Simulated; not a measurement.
# RbCd4P3, r2SCAN: a self-consistent calculation at fixed positions

Program: an electronic-structure code (development build), plane waves with its own PAW datasets. The cell is a known structure type with other elements put in, at an estimated volume, with no exact symmetry. It was generated, and needn't be a real material.

## Input

Lengths are in Å, energies in eV and positions fractional. Keys for the starting density, mixing and convergence are left out.

```yaml
crystal:
  lattice:
    - [4.34917359, -0.00208582, 0.00852483]
    - [-0.00208582, 4.3336957, -0.00083374]
    - [0.02114532, -0.00206905, 10.74520317]
  atoms:
    - { symbol: Rb, position: [0.998076, 0.948097, 0.513887] }
    - { symbol: Cd, position: [0.050846, 0.603082, 0.152027] }
    - { symbol: Cd, position: [0.511147, 0.001939, 0.159186] }
    - { symbol: Cd, position: [0.9962, 0.456088, 0.845794] }
    - { symbol: Cd, position: [0.517195, 0.966929, 0.843833] }
    - { symbol: P, position: [0.432804, 0.506513, 0.325486] }
    - { symbol: P, position: [0.505226, 0.540623, 0.71987] }
    - { symbol: P, position: [0.027972, 0.037498, 0.00307] }
kpoints:
  mp_grid: { grid: [4, 4, 2], shift: [0.5, 0.5, 0.0] }
magnetization:
  spin_polarized: false
scf:
  occupations: { method: fermi_dirac }
  lower_state_search: "off"
hamiltonian:
  pseudopotentials: { kind: paw }
  xc: r2scan
basis:
  ecutwfc: 500
```

## Result

- Free energy: -38628.9294 eV per cell, -4828.6162 eV per atom (its zero depends on the PAW datasets)
- Energy extrapolated to zero smearing: -38628.9292 eV per cell
- Valence electrons: 104
- k-points at the start of the run: 16
- Spin: not polarised

Electrons near each atom are the smooth valence density's integral over a sphere (radii in Å: Rb 1.40, Cd 1.40, P 1.39). The spheres may overlap, only waves up to 11 Å⁻¹ are summed, and the values aren't ionic charges.

| Atom | Electrons |
|---|---|
| Rb 1 | 7.45 |
| Cd 2 | 18.85 |
| Cd 3 | 18.75 |
| Cd 4 | 18.86 |
| Cd 5 | 18.91 |
| P 6 | 4.26 |
| P 7 | 4.61 |
| P 8 | 4.63 |

Long-wave Fourier components of the smooth valence density, as its integral over the cell times exp(-iG·r), in electrons:

| h k l | d, Å | Re | Im |
|---|---|---|---|
| 0 0 1 | 10.745 | 36.5 | 0.95 |
| 0 0 2 | 5.373 | -21.3 | 0.51 |
| 1 0 0 | 4.349 | 2.17 | -3.50 |
| 0 1 0 | 4.334 | 5.87 | 10.6 |
| 1 0 1 | 4.037 | -6.60 | -0.28 |
| 1 0 -1 | 4.026 | 5.45 | -2.05 |
| 0 1 -1 | 4.020 | -6.94 | 4.55 |
| 0 1 1 | 4.019 | 8.30 | -0.41 |
| 0 0 3 | 3.582 | -56.7 | -0.28 |
| 1 0 2 | 3.387 | 7.73 | -0.83 |
| 1 0 -2 | 3.374 | 16.4 | 1.82 |
| 0 1 -2 | 3.374 | -1.86 | 1.90 |
| 0 1 2 | 3.373 | 16.8 | -6.24 |
| 1 -1 0 | 3.071 | -43.3 | 4.10 |

This state isn't known to be the ground state.
